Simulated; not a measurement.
# Cu2Y2Ge2, PBE with spin-orbit coupling: a self-consistent calculation at fixed positions

Program: an electronic-structure code (development build), plane waves with its own PAW datasets. The cell is a known structure type with other elements put in, then strained and with its atoms displaced. It was generated, and needn't be a real material.

## Input

Lengths are in Å, energies in eV and positions fractional. Keys for the starting density, mixing and convergence are left out.

```yaml
crystal:
  lattice:
    - [4.233434, 0.001168, -0.023253]
    - [-2.115705, 3.666153, 0.025057]
    - [-0.041762, 0.027853, 7.590514]
  atoms:
    - { symbol: Cu, position: [0.332262, 0.693118, 0.240642] }
    - { symbol: Cu, position: [0.673292, 0.322182, 0.742359] }
    - { symbol: "Y", position: [0.95784, 0.061161, 0.000256] }
    - { symbol: "Y", position: [0.020325, 0.986391, 0.493711] }
    - { symbol: Ge, position: [0.346281, 0.657509, 0.773921] }
    - { symbol: Ge, position: [0.629931, 0.329084, 0.257779] }
kpoints:
  mp_grid: { grid: [5, 5, 3], shift: [0.5, 0.5, 0.5] }
magnetization:
  noncollinear: true
  spin_orbit: true
scf:
  occupations: { method: fermi_dirac }
hamiltonian:
  pseudopotentials: { kind: paw_fr }
  xc: pbe
basis:
  ecutwfc: 420
```

## Result

- Free energy: -29543.7699 eV per cell, -4923.9616 eV per atom (its zero depends on the PAW datasets)
- Energy extrapolated to zero smearing: -29543.7421 eV per cell
- Valence electrons: 88
- k-points at the start of the run: 38
- Spin: spinor wavefunctions, with every site's spin moment under 0.01 μB

Electrons near each atom are the smooth valence density's integral over a sphere (radii in Å: Cu 1.40, Y 1.40, Ge 1.40). The spheres may overlap, only waves up to 11 Å⁻¹ are summed, and the values aren't ionic charges.

| Atom | Electrons |
|---|---|
| Cu 1 | 18.72 |
| Cu 2 | 18.71 |
| Y 3 | 8.87 |
| Y 4 | 8.81 |
| Ge 5 | 13.19 |
| Ge 6 | 13.21 |

Long-wave Fourier components of the smooth valence density, as the integral over the cell of the density times exp(-iG·r), in electrons:

| h k l | d, Å | Re | Im |
|---|---|---|---|
| 0 0 1 | 7.590 | 1.53 | -0.51 |
| 0 0 2 | 3.795 | -39.8 | 1.45 |
| 1 0 0 | 3.667 | -16.1 | 0.12 |
| 0 1 0 | 3.667 | -11.2 | -1.76 |
| 1 -1 0 | 3.665 | -15.6 | 1.72 |
| 1 -1 -1 | 3.318 | -6.22 | 8.09 |
| 0 1 1 | 3.311 | 9.38 | -1.72 |
| 1 0 -1 | 3.310 | 10.1 | -2.28 |
| 1 0 1 | 3.294 | -11.6 | 0.68 |
| 0 1 -1 | 3.292 | -11.3 | 2.82 |
| 1 -1 1 | 3.284 | 3.05 | 7.83 |
| 1 -1 -2 | 2.654 | 32.1 | 1.95 |
| 0 1 2 | 2.647 | 27.0 | -1.52 |
| 1 0 -2 | 2.645 | 31.3 | 1.30 |

This state isn't known to be the ground state.
